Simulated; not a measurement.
# ZrO6N3, a composed functional: a self-consistent calculation at fixed positions

Program: an electronic-structure code (development build), plane waves with its own PAW datasets. The cell is a known structure type with other elements put in, at an estimated volume. It was generated, and needn't be a real material.

## Input

Lengths are in Å, energies in eV and positions fractional. Keys for the starting density, mixing and convergence are left out.

```yaml
crystal:
  lattice:
    - [5.019666, 2.898105, 1.290173]
    - [-5.019666, 2.898105, 1.290173]
    - [0.0, -5.796211, 1.290173]
  atoms:
    - { symbol: Zr, position: [0.2723, 0.2723, 0.2723] }
    - { symbol: O, position: [0.5591, 0.15312, 0.15308] }
    - { symbol: O, position: [0.15308, 0.5591, 0.15312] }
    - { symbol: O, position: [0.15312, 0.15308, 0.5591] }
    - { symbol: O, position: [0.6049, 0.86067, 0.86063] }
    - { symbol: O, position: [0.86063, 0.6049, 0.86067] }
    - { symbol: O, position: [0.86067, 0.86063, 0.6049] }
    - { symbol: "N", position: [0.4255, 0.88584, 0.88586] }
    - { symbol: "N", position: [0.88586, 0.4255, 0.88584] }
    - { symbol: "N", position: [0.88584, 0.88586, 0.4255] }
kpoints:
  mp_grid: { grid: [3, 3, 3], shift: [0, 0, 0] }
magnetization:
  spin_polarized: false
scf:
  occupations: { method: fermi_dirac }
hamiltonian:
  pseudopotentials: { kind: paw }
  xc:
    exchange: pbe
    correlation: pbe
    exx: [{ coeff: 0.151, omega: 1.081 }, { coeff: 0.132 }]
basis:
  ecutwfc: 420
```

## Result

The hybrid ran on the mesh above. Its free energy and density were then corrected to a 5×5×5 mesh, by adding the change that a PBE run showed between the two meshes.

- Free energy: -8729.6023 eV per cell, -872.9602 eV per atom (its zero depends on the PAW datasets)
- Valence electrons: 63
- k-points at the start of the run: 6
- Spin: not polarised

Electrons near each atom are the smooth valence density's integral over a sphere (radii in Å: Zr 1.40, O 0.95, N 1.02). The spheres may overlap, only waves up to 11 Å⁻¹ are summed, and the values aren't ionic charges.

| Atom | Electrons |
|---|---|
| Zr 1 | 9.66 |
| O 2 | 6.20 |
| O 3 | 6.20 |
| O 4 | 6.20 |
| O 5 | 6.15 |
| O 6 | 6.15 |
| O 7 | 6.15 |
| N 8 | 6.62 |
| N 9 | 6.62 |
| N 10 | 6.62 |

Long-wave Fourier components of the smooth valence density, as its integral over the cell times exp(-iG·r), in electrons:

| h k l | d, Å | Re | Im |
|---|---|---|---|
| 1 0 -1 | 5.020 | 6.19 | 0.00 |
| 1 -1 0 | 5.020 | 6.19 | 0.00 |
| 0 1 -1 | 5.020 | 6.19 | 0.00 |
| 0 0 1 | 3.536 | 4.42 | 0.49 |
| 0 1 0 | 3.536 | 4.42 | 0.49 |
| 1 0 0 | 3.536 | 4.42 | 0.49 |
| 2 -1 -1 | 2.898 | -7.82 | -2.78 |
| 1 1 -2 | 2.898 | -7.82 | 2.78 |
| 1 -2 1 | 2.898 | -7.82 | 2.78 |
| 1 -1 -1 | 2.891 | -18.9 | 1.32 |
| 1 1 -1 | 2.891 | -18.9 | -1.32 |
| 1 -1 1 | 2.891 | -18.9 | -1.32 |
| 2 0 -2 | 2.510 | 15.0 | 0.01 |
| 2 -2 0 | 2.510 | 15.0 | -0.01 |

This state isn't known to be the ground state.
